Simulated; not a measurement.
# Rb2Ag2As2, PBE: a self-consistent calculation at fixed positions

Program: an electronic-structure code (development build), plane waves with its own PAW datasets. The cell is a known structure type with other elements put in, then strained and with its atoms displaced. It was generated, and needn't be a real material.

## Input

Lengths are in Å, energies in eV and positions fractional. Keys for the starting density, mixing and convergence are left out.

```yaml
crystal:
  lattice:
    - [4.750604, -0.023151, 0.040035]
    - [-2.395351, 4.257042, -0.021571]
    - [0.07329, -0.003285, 8.663324]
  atoms:
    - { symbol: Rb, position: [0.964577, 0.932945, 0.973307] }
    - { symbol: Rb, position: [0.941705, 0.953266, 0.496947] }
    - { symbol: Ag, position: [0.352827, 0.664719, 0.725579] }
    - { symbol: Ag, position: [0.662628, 0.319622, 0.249005] }
    - { symbol: As, position: [0.332892, 0.665035, 0.271016] }
    - { symbol: As, position: [0.732979, 0.37687, 0.752197] }
kpoints:
  mp_grid: { grid: [4, 4, 2], shift: [0.0, 0.0, 0.5] }
magnetization:
  spin_polarized: false
scf:
  occupations: { method: fermi_dirac }
  lower_state_search: "off"
hamiltonian:
  pseudopotentials: { kind: paw }
  xc: pbe
basis:
  ecutwfc: 420
```

## Result

- Free energy: -31427.7506 eV per cell, -5237.9584 eV per atom (its zero depends on the PAW datasets)
- Energy extrapolated to zero smearing: -31427.6244 eV per cell
- Valence electrons: 86
- k-points at the start of the run: 16
- Spin: not polarised

Electrons near each atom are the smooth valence density's integral over a sphere (radii in Å: Rb 1.40, Ag 1.40, As 1.40). The spheres may overlap, only waves up to 11 Å⁻¹ are summed, and the values aren't ionic charges.

| Atom | Electrons |
|---|---|
| Rb 1 | 7.50 |
| Rb 2 | 7.51 |
| Ag 3 | 18.00 |
| Ag 4 | 17.94 |
| As 5 | 13.83 |
| As 6 | 13.90 |

Long-wave Fourier components of the smooth valence density, as its integral over the cell times exp(-iG·r), in electrons:

| h k l | d, Å | Re | Im |
|---|---|---|---|
| 0 0 1 | 8.662 | -4.44 | 1.10 |
| 0 0 2 | 4.331 | -42.5 | 0.85 |
| 0 1 0 | 4.245 | -18.2 | 5.33 |
| 1 -1 0 | 4.162 | -16.1 | 1.66 |
| 1 0 0 | 4.128 | -13.2 | 5.68 |
| 0 1 -1 | 3.813 | 9.47 | 0.09 |
| 0 1 1 | 3.811 | -6.57 | -5.72 |
| 1 -1 1 | 3.774 | -4.99 | -3.15 |
| 1 0 1 | 3.748 | 4.52 | 6.69 |
| 1 -1 -1 | 3.730 | 7.49 | -6.77 |
| 1 0 -1 | 3.706 | -0.20 | -1.53 |
| 0 1 -2 | 3.033 | 31.0 | 0.70 |
| 0 1 2 | 3.031 | 31.9 | 4.49 |
| 1 -1 2 | 3.024 | 32.3 | -0.04 |

This state isn't known to be the ground state.
